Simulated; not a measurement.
# Nd2Cu2O2S2, LDA: a self-consistent calculation at fixed positions

Program: an electronic-structure code (development build), plane waves with its own PAW datasets. The cell is strained, with displaced atoms. It was generated, and needn't be a real material.

## Input

Lengths are in Å, energies in eV and positions fractional. Keys for the starting density, mixing and convergence are left out.

```yaml
crystal:
  lattice:
    - [3.92711, -8.9e-05, -0.000686]
    - [-8.9e-05, 3.926445, 0.000649]
    - [-0.001476, 0.001395, 8.447798]
  symmetry: { detect: false, time_reversal: true }
  atoms:
    - { symbol: Nd, position: [0.203321, 0.259989, 0.1527], spin: 3.0 }
    - { symbol: Nd, position: [0.758176, 0.709637, 0.838702], spin: 3.0 }
    - { symbol: Cu, position: [0.219997, 0.768686, 0.51543], spin: 1.0 }
    - { symbol: Cu, position: [0.771136, 0.276245, 0.487394], spin: 1.0 }
    - { symbol: O, position: [0.324254, 0.753732, 0.016487] }
    - { symbol: O, position: [0.764081, 0.235958, 0.001811] }
    - { symbol: S, position: [0.237826, 0.243031, 0.654139] }
    - { symbol: S, position: [0.705804, 0.756423, 0.335793] }
kpoints:
  mp_grid: { grid: [5, 5, 2], shift: [0.5, 0.5, 0.5] }
magnetization:
  spin_polarized: true
scf:
  occupations: { method: methfessel_paxton, width: 0.2754 }
  lower_state_search: "off"
hamiltonian:
  pseudopotentials: { kind: paw }
  xc: lda
total_charge: 2
basis:
  ecutwfc: 420
```

## Result

- Free energy: -30281.1789 eV per cell, -3785.1474 eV per atom (its zero depends on the PAW datasets)
- Energy extrapolated to zero smearing: -30281.1249 eV per cell
- Valence electrons: 88
- k-points at the start of the run: 25
- Spin: collinear
- Total spin moment of the cell: about 4.6 μB

Electrons near each atom are the smooth valence density's integral over a sphere (radii in Å: Nd 1.40, Cu 1.40, O 0.95, S 1.32). The spheres may overlap, only waves up to 11 Å⁻¹ are summed, and the values aren't ionic charges. The spin moments are the program's own, from other spheres that don't overlap.

| Atom | Electrons | Spin moment, μB |
|---|---|---|
| Nd 1 | 11.42 | 2.53 |
| Nd 2 | 11.32 | 2.71 |
| Cu 3 | 18.60 | -0.12 |
| Cu 4 | 18.56 | -0.11 |
| O 5 | 5.53 | -0.25 |
| O 6 | 5.56 | -0.22 |
| S 7 | 5.29 | -0.10 |
| S 8 | 5.19 | -0.12 |

Long-wave Fourier components of the smooth valence density, as its integral over the cell times exp(-iG·r), in electrons:

| h k l | d, Å | Re | Im |
|---|---|---|---|
| 0 0 1 | 8.448 | -16.8 | -0.18 |
| 0 0 2 | 4.224 | 32.3 | -2.39 |
| 1 0 0 | 3.927 | 5.51 | 0.90 |
| 0 1 0 | 3.926 | -2.58 | -0.13 |
| 1 0 -1 | 3.562 | 0.16 | 0.61 |
| 0 1 1 | 3.561 | -9.72 | -1.30 |
| 1 0 1 | 3.561 | -9.92 | 0.26 |
| 0 1 -1 | 3.560 | 9.32 | 0.51 |
| 1 0 -2 | 2.877 | 23.3 | 1.77 |
| 0 1 2 | 2.876 | -9.10 | -2.62 |
| 1 0 2 | 2.876 | -18.4 | -2.14 |
| 0 1 -2 | 2.875 | 10.2 | 0.89 |
| 0 0 3 | 2.816 | -26.1 | -1.24 |
| 1 -1 0 | 2.777 | -19.9 | -1.05 |

This state isn't known to be the ground state. An open f shell has many self-consistent states, and a run often ends in a higher one.
